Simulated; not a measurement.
# Cd2SrAl2, PBE: a self-consistent calculation at fixed positions

Program: an electronic-structure code (development build), plane waves with its own PAW datasets. The cell is a known structure type with other elements put in, then strained and with its atoms displaced. It was generated, and needn't be a real material.

## Input

Lengths are in Å, energies in eV and positions fractional. Keys for the starting density, mixing and convergence are left out.

```yaml
crystal:
  lattice:
    - [0.01497, 4.226559, 0.003264]
    - [4.199002, 0.01497, -0.013581]
    - [2.124023, 2.11667, -5.301985]
  atoms:
    - { symbol: Cd, position: [0.379239, 0.375053, 0.234338] }
    - { symbol: Cd, position: [0.619421, 0.619113, 0.752972] }
    - { symbol: Sr, position: [0.012728, 0.00332, 0.004587] }
    - { symbol: Al, position: [0.753252, 0.248692, 0.495275] }
    - { symbol: Al, position: [0.257171, 0.75152, 0.502985] }
kpoints:
  mp_grid: { grid: [5, 5, 4], shift: [0.5, 0.5, 0.5] }
magnetization:
  spin_polarized: false
scf:
  occupations: { method: fermi_dirac }
  lower_state_search: "off"
hamiltonian:
  pseudopotentials: { kind: paw }
  xc: pbe
basis:
  ecutwfc: 420
```

## Result

- Free energy: -21127.3139 eV per cell, -4225.4628 eV per atom (its zero depends on the PAW datasets)
- Energy extrapolated to zero smearing: -21127.2914 eV per cell
- Valence electrons: 56
- k-points at the start of the run: 50
- Spin: not polarised

Electrons near each atom are the smooth valence density's integral over a sphere (radii in Å: Cd 1.40, Sr 1.40, Al 1.40). The spheres may overlap, only waves up to 11 Å⁻¹ are summed, and the values aren't ionic charges.

| Atom | Electrons |
|---|---|
| Cd 1 | 19.26 |
| Cd 2 | 19.29 |
| Sr 3 | 8.18 |
| Al 4 | 2.40 |
| Al 5 | 2.41 |

Long-wave Fourier components of the smooth valence density, as its integral over the cell times exp(-iG·r), in electrons:

| h k l | d, Å | Re | Im |
|---|---|---|---|
| 0 0 1 | 5.297 | 5.89 | -0.16 |
| 1 0 0 | 3.928 | -16.7 | -0.59 |
| 1 0 1 | 3.923 | -16.6 | -1.67 |
| 0 1 1 | 3.912 | -16.9 | -1.64 |
| 0 1 0 | 3.895 | -16.4 | -0.54 |
| 1 1 1 | 2.989 | 30.3 | 1.12 |
| 1 -1 0 | 2.968 | 30.2 | -0.61 |
| 1 0 -1 | 2.712 | 20.0 | -0.77 |
| 0 1 2 | 2.711 | 19.8 | 1.24 |
| 1 0 2 | 2.708 | 20.0 | 0.81 |
| 0 1 -1 | 2.694 | 20.2 | -0.31 |
| 0 0 2 | 2.648 | -19.9 | -2.15 |
| 1 1 2 | 2.607 | 5.81 | -0.45 |
| 1 1 0 | 2.599 | 5.37 | -0.37 |

This state isn't known to be the ground state.
